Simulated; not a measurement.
# Ir3LaB2, a composed functional: a self-consistent calculation at fixed positions

Program: an electronic-structure code (development build), plane waves with its own PAW datasets. The cell is a known structure type with other elements put in, at an estimated volume. It was generated, and needn't be a real material.

## Input

Lengths are in Å, energies in eV and positions fractional. Keys for the starting density, mixing and convergence are left out.

```yaml
crystal:
  lattice:
    - [5.215386, 0.0, 0.0]
    - [-2.607693, 4.51666, 0.0]
    - [0.0, 0.0, 3.645563]
  atoms:
    - { symbol: Ir, position: [0.5, 0.0, 0.5] }
    - { symbol: Ir, position: [0.5, 0.5, 0.5] }
    - { symbol: Ir, position: [0.0, 0.5, 0.5] }
    - { symbol: La, position: [0.0, 0.0, 0.0] }
    - { symbol: B, position: [0.3333, 0.6667, 0.0] }
    - { symbol: B, position: [0.6666, 0.3333, 0.0] }
kpoints:
  mp_grid: { grid: [4, 4, 5], shift: [0.0, 0.0, 0.5] }
magnetization:
  spin_polarized: false
scf:
  occupations: { method: fermi_dirac }
  lower_state_search: "off"
hamiltonian:
  pseudopotentials: { kind: paw }
  xc:
    exchange: { pbe: { weight: 1.0, kappa: 0.826, mu: 0.1252 } }
    correlation: pbesol
basis:
  ecutwfc: 420
```

## Result

- Free energy: -41877.7999 eV per cell, -6979.6333 eV per atom (its zero depends on the PAW datasets)
- Energy extrapolated to zero smearing: -41877.7555 eV per cell
- Valence electrons: 68
- k-points at the start of the run: 21
- Spin: not polarised

Electrons near each atom are the smooth valence density's integral over a sphere (radii in Å: Ir 1.40, La 1.40, B 1.15). The spheres may overlap, only waves up to 11 Å⁻¹ are summed, and the values aren't ionic charges.

| Atom | Electrons |
|---|---|
| Ir 1 | 16.30 |
| Ir 2 | 16.30 |
| Ir 3 | 16.30 |
| La 4 | 8.33 |
| B 5 | 2.74 |
| B 6 | 2.74 |

Long-wave Fourier components of the smooth valence density, as its integral over the cell times exp(-iG·r), in electrons:

| h k l | d, Å | Re | Im |
|---|---|---|---|
| 0 1 0 | 4.517 | -8.51 | 0.00 |
| 1 0 0 | 4.517 | -8.51 | 0.00 |
| 1 -1 0 | 4.517 | -8.51 | 0.00 |
| 0 0 1 | 3.646 | -26.2 | 0.00 |
| 0 1 1 | 2.837 | 11.8 | 0.00 |
| 0 1 -1 | 2.837 | 11.8 | 0.00 |
| 1 0 1 | 2.837 | 11.8 | 0.00 |
| 1 0 -1 | 2.837 | 11.8 | 0.00 |
| 1 -1 1 | 2.837 | 11.8 | 0.00 |
| 1 -1 -1 | 2.837 | 11.8 | 0.00 |
| 1 1 0 | 2.608 | -3.70 | 0.00 |
| 1 -2 0 | 2.608 | -3.70 | 0.00 |
| 2 -1 0 | 2.608 | -3.70 | 0.00 |
| 0 2 0 | 2.258 | 22.2 | 0.00 |

This state isn't known to be the ground state.
